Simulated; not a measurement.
# Ni2N4Br4, PBE: a self-consistent calculation at fixed positions

Program: an electronic-structure code (development build), plane waves with its own PAW datasets. The cell is a known structure type with other elements put in, at an estimated volume. It was generated, and needn't be a real material.

## Input

Lengths are in Å, energies in eV and positions fractional. Keys for the starting density, mixing and convergence are left out.

```yaml
crystal:
  lattice:
    - [4.03335, 4.03335, 0.0]
    - [4.03335, -4.03335, 0.0]
    - [0.0, 0.0, -7.793094]
  atoms:
    - { symbol: Ni, position: [0.0, 0.0, 0.0], spin: 2.0 }
    - { symbol: Ni, position: [0.0, 0.0, 0.5], spin: -2.0 }
    - { symbol: "N", position: [0.25, 0.75, 0.0], spin: 0.0 }
    - { symbol: "N", position: [0.25, 0.75, 0.5], spin: 0.0 }
    - { symbol: "N", position: [0.75, 0.25, 0.0], spin: 0.0 }
    - { symbol: "N", position: [0.75, 0.25, 0.5], spin: 0.0 }
    - { symbol: Br, position: [0.233, 0.233, 0.25], spin: 0.0 }
    - { symbol: Br, position: [0.233, 0.233, 0.75], spin: 0.0 }
    - { symbol: Br, position: [0.767, 0.767, 0.25], spin: 0.0 }
    - { symbol: Br, position: [0.767, 0.767, 0.75], spin: 0.0 }
kpoints:
  mp_grid: { grid: [3, 3, 3], shift: [0.5, 0.5, 0.5] }
magnetization:
  spin_polarized: true
  magnetic_field: 4.01
scf:
  occupations: { method: fermi_dirac }
hamiltonian:
  pseudopotentials: { kind: paw }
  xc: pbe
basis:
  ecutwfc: 420
```

## Result

- Free energy: -24331.1705 eV per cell, -2433.1171 eV per atom (its zero depends on the PAW datasets)
- Energy extrapolated to zero smearing: -24331.1278 eV per cell
- Valence electrons: 84
- k-points at the start of the run: 8
- Spin: collinear
- Total spin moment of the cell: about 0.0 μB

Electrons near each atom are the smooth valence density's integral over a sphere (radii in Å: Ni 1.38, N 1.02, Br 1.40). The spheres may overlap, only waves up to 11 Å⁻¹ are summed, and the values aren't ionic charges. The spin moments are the program's own, from other spheres that don't overlap.

| Atom | Electrons | Spin moment, μB |
|---|---|---|
| Ni 1 | 17.31 | 0.60 |
| Ni 2 | 17.31 | -0.60 |
| N 3 | 4.16 | 1.71 |
| N 4 | 4.16 | -1.71 |
| N 5 | 4.16 | 1.71 |
| N 6 | 4.16 | -1.71 |
| Br 7 | 5.88 | 0.00 |
| Br 8 | 5.88 | 0.00 |
| Br 9 | 5.88 | 0.00 |
| Br 10 | 5.88 | 0.00 |

Long-wave Fourier components of the smooth valence density, as its integral over the cell times exp(-iG·r), in electrons:

| h k l | d, Å | Re | Im |
|---|---|---|---|
| 0 1 0 | 5.704 | 35.0 | 0.00 |
| 1 0 0 | 5.704 | 35.0 | 0.00 |
| 1 1 0 | 4.033 | 29.0 | 0.00 |
| 1 -1 0 | 4.033 | 31.2 | 0.00 |
| 0 0 2 | 3.897 | 28.5 | 0.00 |
| 0 1 2 | 3.217 | 26.3 | 0.00 |
| 0 1 -2 | 3.217 | 26.3 | 0.00 |
| 1 0 2 | 3.217 | 26.3 | 0.00 |
| 1 0 -2 | 3.217 | 26.3 | 0.00 |
| 0 2 0 | 2.852 | 4.38 | 0.00 |
| 2 0 0 | 2.852 | 4.38 | 0.00 |
| 1 1 2 | 2.802 | 47.7 | 0.00 |
| 1 1 -2 | 2.802 | 47.7 | 0.00 |
| 1 -1 2 | 2.802 | 4.40 | 0.00 |

This state isn't known to be the ground state.
